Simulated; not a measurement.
# NdB2Ru3, r2SCAN +U: a self-consistent calculation at fixed positions

Program: an electronic-structure code (development build), plane waves with its own PAW datasets. The cell is strained, with displaced atoms. It was generated, and needn't be a real material.

## Input

Lengths are in Å, energies in eV and positions fractional. Keys for the starting density, mixing and convergence are left out.

```yaml
crystal:
  lattice:
    - [5.770478, -0.045289, 0.004965]
    - [-2.92446, 5.006762, 0.009445]
    - [0.002698, 0.007486, 3.075655]
  atoms:
    - { symbol: Nd, position: [0.99819, 0.980768, 0.021493] }
    - { symbol: B, position: [0.325678, 0.654053, 0.963576] }
    - { symbol: B, position: [0.674041, 0.338608, 0.989749] }
    - { symbol: Ru, position: [0.518154, 0.01112, 0.505693] }
    - { symbol: Ru, position: [0.503649, 0.49783, 0.478582] }
    - { symbol: Ru, position: [0.006444, 0.499568, 0.510107] }
kpoints:
  mp_grid: { grid: [4, 4, 6], shift: [0.0, 0.5, 0.0] }
magnetization:
  spin_polarized: false
scf:
  occupations: { method: fermi_dirac, width: 0.0787 }
hamiltonian:
  pseudopotentials: { kind: paw }
  xc: r2scan
  hubbard:
    projectors: all-electron-ortho-atomic
    sites: [{ species: Nd, l: f, u_eff: 2.27 }]
basis:
  ecutwfc: 500
```

## Result

- Free energy: -25328.8440 eV per cell, -4221.4740 eV per atom (its zero depends on the PAW datasets)
- Energy extrapolated to zero smearing: -25328.7756 eV per cell
- Valence electrons: 68
- k-points at the start of the run: 48
- Spin: not polarised

Electrons near each atom are the smooth valence density's integral over a sphere (radii in Å: Nd 1.40, B 1.15, Ru 1.40). The spheres may overlap, only waves up to 11 Å⁻¹ are summed, and the values aren't ionic charges.

| Atom | Electrons |
|---|---|
| Nd 1 | 11.54 |
| B 2 | 2.90 |
| B 3 | 2.94 |
| Ru 4 | 15.23 |
| Ru 5 | 15.26 |
| Ru 6 | 15.33 |

Eigenvalues of the Hubbard occupation matrices (for one spin):

- Nd 1 4f: 0.01 0.01 0.01 0.03 0.03 0.58 0.97

Long-wave Fourier components of the smooth valence density, as its integral over the cell times exp(-iG·r), in electrons:

| h k l | d, Å | Re | Im |
|---|---|---|---|
| 1 -1 0 | 5.028 | -5.22 | -0.41 |
| 0 1 0 | 4.984 | -5.52 | 0.05 |
| 1 0 0 | 4.960 | -4.94 | 1.39 |
| 0 0 1 | 3.076 | -20.0 | -0.81 |
| 1 -2 0 | 2.899 | -0.92 | -1.76 |
| 2 -1 0 | 2.885 | -0.86 | -0.76 |
| 1 1 0 | 2.860 | -0.70 | 2.86 |
| 1 -1 -1 | 2.625 | 13.1 | 1.87 |
| 0 1 1 | 2.623 | 12.4 | 1.29 |
| 1 -1 1 | 2.623 | 12.4 | -3.89 |
| 1 0 1 | 2.619 | 12.8 | -0.23 |
| 0 1 -1 | 2.612 | 12.5 | 1.32 |
| 1 0 -1 | 2.609 | 12.4 | -1.22 |
| 2 -2 0 | 2.514 | 27.8 | -3.01 |

This state isn't known to be the ground state.
